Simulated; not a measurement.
# Rb2F6Co, a composed functional: a self-consistent calculation at fixed positions

Program: an electronic-structure code (development build), plane waves with its own PAW datasets. The cell is a known structure type with other elements put in, then strained and with its atoms displaced. It was generated, and needn't be a real material.

## Input

Lengths are in Å, energies in eV and positions fractional. Keys for the starting density, mixing and convergence are left out.

```yaml
crystal:
  lattice:
    - [-0.050196, 4.150066, 4.236765]
    - [4.343478, -0.121306, 4.307875]
    - [4.265331, 4.143029, -0.043159]
  atoms:
    - { symbol: Rb, position: [0.249924, 0.251644, 0.253078] }
    - { symbol: Rb, position: [0.757665, 0.744683, 0.746336] }
    - { symbol: F, position: [0.80461, 0.189869, 0.192425] }
    - { symbol: F, position: [0.202818, 0.80871, 0.198371] }
    - { symbol: F, position: [0.196979, 0.802722, 0.805239] }
    - { symbol: F, position: [0.813093, 0.195268, 0.799613] }
    - { symbol: F, position: [0.204788, 0.204897, 0.789741] }
    - { symbol: F, position: [0.795314, 0.801712, 0.198238] }
    - { symbol: Co, position: [0.997873, 0.997019, 0.000471] }
kpoints:
  mp_grid: { grid: [4, 4, 4], shift: [0.0, 0.5, 0.0] }
magnetization:
  spin_polarized: false
scf:
  occupations: { method: fermi_dirac }
  lower_state_search: "off"
hamiltonian:
  pseudopotentials: { kind: paw }
  xc: { exchange: { rpw86: 0.4, b88: 0.6 }, correlation: pbesol }
basis:
  ecutwfc: 420
```

## Result

- Free energy: -16623.4114 eV per cell, -1847.0457 eV per atom (its zero depends on the PAW datasets)
- Energy extrapolated to zero smearing: -16623.2793 eV per cell
- Valence electrons: 77
- k-points at the start of the run: 32
- Spin: not polarised

Electrons near each atom are the smooth valence density's integral over a sphere (radii in Å: Rb 1.40, F 0.96, Co 1.39). The spheres may overlap, only waves up to 11 Å⁻¹ are summed, and the values aren't ionic charges.

| Atom | Electrons |
|---|---|
| Rb 1 | 7.46 |
| Rb 2 | 7.46 |
| F 3 | 6.79 |
| F 4 | 6.77 |
| F 5 | 6.78 |
| F 6 | 6.82 |
| F 7 | 6.72 |
| F 8 | 6.76 |
| Co 9 | 20.97 |

Long-wave Fourier components of the smooth valence density, as its integral over the cell times exp(-iG·r), in electrons:

| h k l | d, Å | Re | Im |
|---|---|---|---|
| 0 1 0 | 5.042 | 27.3 | 0.24 |
| 1 0 0 | 4.931 | 27.2 | -0.11 |
| 0 0 1 | 4.921 | 26.5 | 0.16 |
| 1 1 1 | 4.853 | 27.2 | 0.35 |
| 0 1 1 | 4.328 | 17.9 | -0.09 |
| 1 1 0 | 4.293 | 16.9 | 0.26 |
| 1 0 1 | 4.205 | 17.5 | 1.32 |
| 1 -1 0 | 3.062 | 15.0 | 0.41 |
| 1 2 1 | 3.057 | 14.5 | -0.53 |
| 0 1 -1 | 3.045 | 14.1 | 1.23 |
| 1 0 -1 | 3.039 | 14.0 | -0.18 |
| 1 1 2 | 2.972 | 14.3 | 1.01 |
| 2 1 1 | 2.964 | 13.6 | 1.23 |
| 0 2 1 | 2.634 | 10.1 | -0.16 |

This state isn't known to be the ground state.
